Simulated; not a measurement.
# Na2O4Rh2, PBE: a self-consistent calculation at fixed positions

Program: an electronic-structure code (development build), plane waves with its own PAW datasets. The cell is strained, with displaced atoms. It was generated, and needn't be a real material.

## Input

Lengths are in Å, energies in eV and positions fractional. Keys for the starting density, mixing and convergence are left out.

```yaml
crystal:
  lattice:
    - [4.524109, 2.527495, 0.057868]
    - [-1.537681, 2.578841, -0.008721]
    - [0.070463, -1.69537, 4.992511]
  atoms:
    - { symbol: Na, position: [0.040721, 0.026232, 0.043427] }
    - { symbol: Na, position: [0.50708, 0.490925, 0.005458] }
    - { symbol: O, position: [0.111162, 0.37765, 0.75018] }
    - { symbol: O, position: [0.601898, 0.914687, 0.711386] }
    - { symbol: O, position: [0.372324, 0.158536, 0.275516] }
    - { symbol: O, position: [0.872496, 0.60753, 0.287642] }
    - { symbol: Rh, position: [0.271807, 0.714399, 0.488965] }
    - { symbol: Rh, position: [0.766594, 0.335489, 0.504629] }
kpoints:
  mp_grid: { grid: [4, 6, 4], shift: [0.5, 0.0, 0.5] }
magnetization:
  spin_polarized: false
scf:
  occupations: { method: fermi_dirac }
  lower_state_search: "off"
hamiltonian:
  pseudopotentials: { kind: paw }
  xc: pbe
basis:
  ecutwfc: 420
```

## Result

- Free energy: -18043.7008 eV per cell, -2255.4626 eV per atom (its zero depends on the PAW datasets)
- Energy extrapolated to zero smearing: -18043.6933 eV per cell
- Valence electrons: 76
- k-points at the start of the run: 48
- Spin: not polarised

Electrons near each atom are the smooth valence density's integral over a sphere (radii in Å: Na 1.40, O 0.95, Rh 1.40). The spheres may overlap, only waves up to 11 Å⁻¹ are summed, and the values aren't ionic charges.

| Atom | Electrons |
|---|---|
| Na 1 | 9.12 |
| Na 2 | 8.90 |
| O 3 | 5.66 |
| O 4 | 5.75 |
| O 5 | 5.81 |
| O 6 | 5.87 |
| Rh 7 | 16.92 |
| Rh 8 | 17.15 |

Long-wave Fourier components of the smooth valence density, as the integral over the cell of the density times exp(-iG·r), in electrons:

| h k l | d, Å | Re | Im |
|---|---|---|---|
| 1 0 0 | 5.123 | -0.87 | -1.87 |
| 0 0 1 | 4.997 | -16.1 | -2.85 |
| 1 0 -1 | 3.877 | 2.09 | -1.05 |
| 1 0 1 | 3.337 | -0.77 | -3.86 |
| 0 1 -1 | 2.879 | 6.16 | -3.12 |
| 0 1 0 | 2.870 | -7.99 | -1.98 |
| 1 -1 0 | 2.583 | -6.14 | -2.07 |
| 2 0 0 | 2.561 | -4.67 | 0.96 |
| 1 1 -1 | 2.526 | -1.95 | 4.37 |
| 0 0 2 | 2.498 | 14.7 | -1.67 |
| 1 -1 1 | 2.493 | 14.1 | -3.76 |
| 1 1 0 | 2.432 | 12.2 | -6.45 |
| 2 0 -1 | 2.431 | 13.7 | -8.86 |
| 1 0 -2 | 2.390 | -2.93 | 0.71 |

This state isn't known to be the ground state.
